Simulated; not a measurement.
# SbNiTb, a composed functional: a self-consistent calculation at fixed positions

Program: an electronic-structure code (development build), plane waves with its own PAW datasets. The cell is strained, with displaced atoms. It was generated, and needn't be a real material.

## Input

Lengths are in Å, energies in eV and positions fractional. Keys for the starting density, mixing and convergence are left out.

```yaml
crystal:
  lattice:
    - [0.0287, 3.131209, 3.073935]
    - [3.127805, -0.006849, 3.109484]
    - [3.103324, 3.142276, 0.017633]
  atoms:
    - { symbol: Sb, position: [0.997648, 0.00382, 0.000193] }
    - { symbol: Ni, position: [0.258401, 0.236382, 0.242985] }
    - { symbol: Tb, position: [0.520193, 0.497882, 0.485411] }
kpoints:
  mp_grid: { grid: [5, 5, 5], shift: [0.5, 0.5, 0.0] }
magnetization:
  spin_polarized: false
scf:
  occupations: { method: fermi_dirac }
  lower_state_search: standard
hamiltonian:
  pseudopotentials: { kind: paw }
  xc: { exchange: r2scan, correlation: pbesol }
basis:
  ecutwfc: 500
```

## Result

- Free energy: -22323.6743 eV per cell, -7441.2248 eV per atom (its zero depends on the PAW datasets)
- Energy extrapolated to zero smearing: -22323.6523 eV per cell
- Valence electrons: 52
- k-points at the start of the run: 63
- Spin: not polarised

Electrons near each atom are the smooth valence density's integral over a sphere (radii in Å: Sb 1.40, Ni 1.38, Tb 1.40). The spheres may overlap, only waves up to 11 Å⁻¹ are summed, and the values aren't ionic charges.

| Atom | Electrons |
|---|---|
| Sb 1 | 13.36 |
| Ni 2 | 17.95 |
| Tb 3 | 16.96 |

Long-wave Fourier components of the smooth valence density, as its integral over the cell times exp(-iG·r), in electrons:

| h k l | d, Å | Re | Im |
|---|---|---|---|
| 0 1 0 | 3.615 | -1.62 | -15.2 |
| 1 1 1 | 3.604 | -4.04 | 15.0 |
| 0 0 1 | 3.576 | -2.18 | -16.0 |
| 1 0 0 | 3.559 | -3.55 | -12.9 |
| 1 0 1 | 3.140 | 7.23 | -0.18 |
| 0 1 1 | 3.101 | 7.15 | -0.79 |
| 1 1 0 | 3.083 | 6.97 | -1.88 |
| 1 1 2 | 2.208 | 26.4 | 1.90 |
| 0 1 -1 | 2.206 | 26.4 | -0.35 |
| 1 2 1 | 2.205 | 26.3 | 1.54 |
| 1 -1 0 | 2.205 | 26.2 | -2.51 |
| 2 1 1 | 2.193 | 26.2 | -0.96 |
| 1 0 -1 | 2.168 | 25.8 | -2.81 |
| 1 -1 1 | 1.893 | -2.57 | -9.35 |

This state isn't known to be the ground state.
